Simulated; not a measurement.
# Tm2Cs2Se6Zn2, PBE +U: a self-consistent calculation at fixed positions

Program: an electronic-structure code (development build), plane waves with its own PAW datasets. The cell is a known structure type with other elements put in, at an estimated volume. It was generated, and needn't be a real material.

## Input

Lengths are in Å, energies in eV and positions fractional. Keys for the starting density, mixing and convergence are left out.

```yaml
crystal:
  lattice:
    - [4.04578, 0.0, 0.0]
    - [2.02289, -7.816843, 0.0]
    - [0.0, 0.0, -10.702257]
  atoms:
    - { symbol: Tm, position: [0.0, 0.0, 0.0] }
    - { symbol: Tm, position: [0.0, 0.0, 0.5] }
    - { symbol: Cs, position: [0.74146, 0.51708, 0.75] }
    - { symbol: Cs, position: [0.25854, 0.48292, 0.25] }
    - { symbol: Se, position: [0.38274, 0.23452, 0.94461] }
    - { symbol: Se, position: [0.61726, 0.76548, 0.44461] }
    - { symbol: Se, position: [0.61726, 0.76548, 0.05539] }
    - { symbol: Se, position: [0.38274, 0.23452, 0.55539] }
    - { symbol: Se, position: [0.05479, 0.89042, 0.75] }
    - { symbol: Se, position: [0.94521, 0.10958, 0.25] }
    - { symbol: Zn, position: [0.46031, 0.07938, 0.75] }
    - { symbol: Zn, position: [0.53969, 0.92062, 0.25] }
kpoints:
  mp_grid: { grid: [5, 3, 2], shift: [0.0, 0.0, 0.5] }
magnetization:
  spin_polarized: false
scf:
  occupations: { method: gaussian, width: 0.0178 }
hamiltonian:
  pseudopotentials: { kind: paw }
  xc: pbe
  hubbard:
    projectors: all-electron-ortho-atomic
    sites: [{ species: Tm, l: f, u_eff: 4.91 }]
basis:
  ecutwfc: 420
```

## Result

- Free energy: -76628.3334 eV per cell, -6385.6945 eV per atom (its zero depends on the PAW datasets)
- Energy extrapolated to zero smearing: -76628.3313 eV per cell
- Valence electrons: 184
- k-points at the start of the run: 8
- Spin: not polarised

Electrons near each atom are the smooth valence density's integral over a sphere (radii in Å: Tm 1.40, Cs 1.40, Se 1.40, Zn 1.40). The spheres may overlap, only waves up to 11 Å⁻¹ are summed, and the values aren't ionic charges.

| Atom | Electrons |
|---|---|
| Tm 1 | 20.85 |
| Tm 2 | 20.85 |
| Cs 3 | 6.71 |
| Cs 4 | 6.71 |
| Se 5 | 15.10 |
| Se 6 | 15.10 |
| Se 7 | 15.10 |
| Se 8 | 15.10 |
| Se 9 | 15.13 |
| Se 10 | 15.13 |
| Zn 11 | 11.40 |
| Zn 12 | 11.40 |

Eigenvalues of the Hubbard occupation matrices (for one spin):

- Tm 1 4f: 0.23 1.00 1.00 1.00 1.00 1.00 1.00
- Tm 2 4f: 0.23 1.00 1.00 1.00 1.00 1.00 1.00

Long-wave Fourier components of the smooth valence density, as its integral over the cell times exp(-iG·r), in electrons:

| h k l | d, Å | Re | Im |
|---|---|---|---|
| 0 1 0 | 7.817 | 76.7 | 0.00 |
| 0 1 1 | 6.312 | 10.3 | 0.00 |
| 0 1 -1 | 6.312 | -10.3 | 0.00 |
| 0 0 2 | 5.351 | 21.7 | 0.00 |
| 0 1 2 | 4.416 | 13.8 | 0.00 |
| 0 1 -2 | 4.416 | 13.8 | 0.00 |
| 1 0 0 | 3.917 | 3.15 | 0.00 |
| 1 1 0 | 3.917 | 3.15 | 0.00 |
| 0 2 0 | 3.908 | 10.1 | 0.00 |
| 1 0 1 | 3.678 | 15.7 | 0.00 |
| 1 0 -1 | 3.678 | -15.7 | 0.00 |
| 1 1 1 | 3.678 | -15.7 | 0.00 |
| 1 1 -1 | 3.678 | 15.7 | 0.00 |
| 0 2 1 | 3.671 | -3.54 | 0.00 |

This state isn't known to be the ground state.
